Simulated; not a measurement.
# S8Sc4Mn2, r2SCAN: a self-consistent calculation at fixed positions

Program: an electronic-structure code (development build), plane waves with its own PAW datasets. The cell matches entry 1532031 of the Crystallography Open Database, at 1.014 times its volume per atom.

## Input

Lengths are in Å, energies in eV and positions fractional. Keys for the starting density, mixing and convergence are left out.

```yaml
crystal:
  lattice:
    - [0.0, 5.328272, 5.328272]
    - [5.328272, 0.0, 5.328272]
    - [5.328272, 5.328272, 0.0]
  atoms:
    - { symbol: S, position: [0.25737, 0.25737, 0.25737] }
    - { symbol: S, position: [0.27211, 0.74263, 0.74263] }
    - { symbol: S, position: [0.25737, 0.25737, 0.72789] }
    - { symbol: S, position: [0.74263, 0.27211, 0.74263] }
    - { symbol: S, position: [0.72789, 0.25737, 0.25737] }
    - { symbol: S, position: [0.74263, 0.74263, 0.74263] }
    - { symbol: S, position: [0.25737, 0.72789, 0.25737] }
    - { symbol: S, position: [0.74263, 0.74263, 0.27211] }
    - { symbol: Sc, position: [0.5, 0.5, 0.5] }
    - { symbol: Sc, position: [0.0, 0.5, 0.5] }
    - { symbol: Sc, position: [0.5, 0.5, 0.0] }
    - { symbol: Sc, position: [0.5, 0.0, 0.5] }
    - { symbol: Mn, position: [0.125, 0.125, 0.125] }
    - { symbol: Mn, position: [0.875, 0.875, 0.875] }
kpoints:
  mp_grid: { grid: [3, 3, 3], shift: [0.0, 0.0, 0.0] }
magnetization:
  spin_polarized: false
scf:
  occupations: { method: cold, width: 0.0322 }
  lower_state_search: "off"
hamiltonian:
  pseudopotentials: { kind: paw }
  xc: r2scan
basis:
  ecutwfc: 500
```

## Result

- Free energy: -23635.3681 eV per cell, -1688.2406 eV per atom (its zero depends on the PAW datasets)
- Energy extrapolated to zero smearing: -23635.3666 eV per cell
- Valence electrons: 122
- k-points at the start of the run: 4
- Spin: not polarised

Electrons near each atom are the smooth valence density's integral over a sphere (radii in Å: S 1.32, Sc 1.40, Mn 1.40). The spheres may overlap, only waves up to 11 Å⁻¹ are summed, and the values aren't ionic charges.

| Atom | Electrons |
|---|---|
| S 1 | 5.43 |
| S 2 | 5.43 |
| S 3 | 5.43 |
| S 4 | 5.43 |
| S 5 | 5.43 |
| S 6 | 5.43 |
| S 7 | 5.43 |
| S 8 | 5.43 |
| Sc 9 | 9.52 |
| Sc 10 | 9.52 |
| Sc 11 | 9.52 |
| Sc 12 | 9.52 |
| Mn 13 | 14.10 |
| Mn 14 | 14.10 |

Long-wave Fourier components of the smooth valence density, as its integral over the cell times exp(-iG·r), in electrons:

| h k l | d, Å | Re | Im |
|---|---|---|---|
| 0 0 1 | 6.153 | -2.22 | 0.00 |
| 0 1 0 | 6.153 | -2.22 | 0.00 |
| 1 0 0 | 6.153 | -2.22 | 0.00 |
| 1 1 1 | 6.153 | 2.22 | 0.00 |
| 0 1 -1 | 3.768 | 23.3 | 0.00 |
| 1 0 -1 | 3.768 | 23.3 | 0.00 |
| 1 1 2 | 3.768 | -23.3 | 0.00 |
| 1 2 1 | 3.768 | -23.3 | 0.00 |
| 1 -1 0 | 3.768 | 23.3 | 0.00 |
| 2 1 1 | 3.768 | -23.3 | 0.00 |
| 0 1 2 | 3.213 | -27.8 | 0.00 |
| 0 2 1 | 3.213 | -27.8 | 0.00 |
| 1 0 2 | 3.213 | -27.8 | 0.00 |
| 1 1 -1 | 3.213 | 27.8 | 0.00 |

This state isn't known to be the ground state.
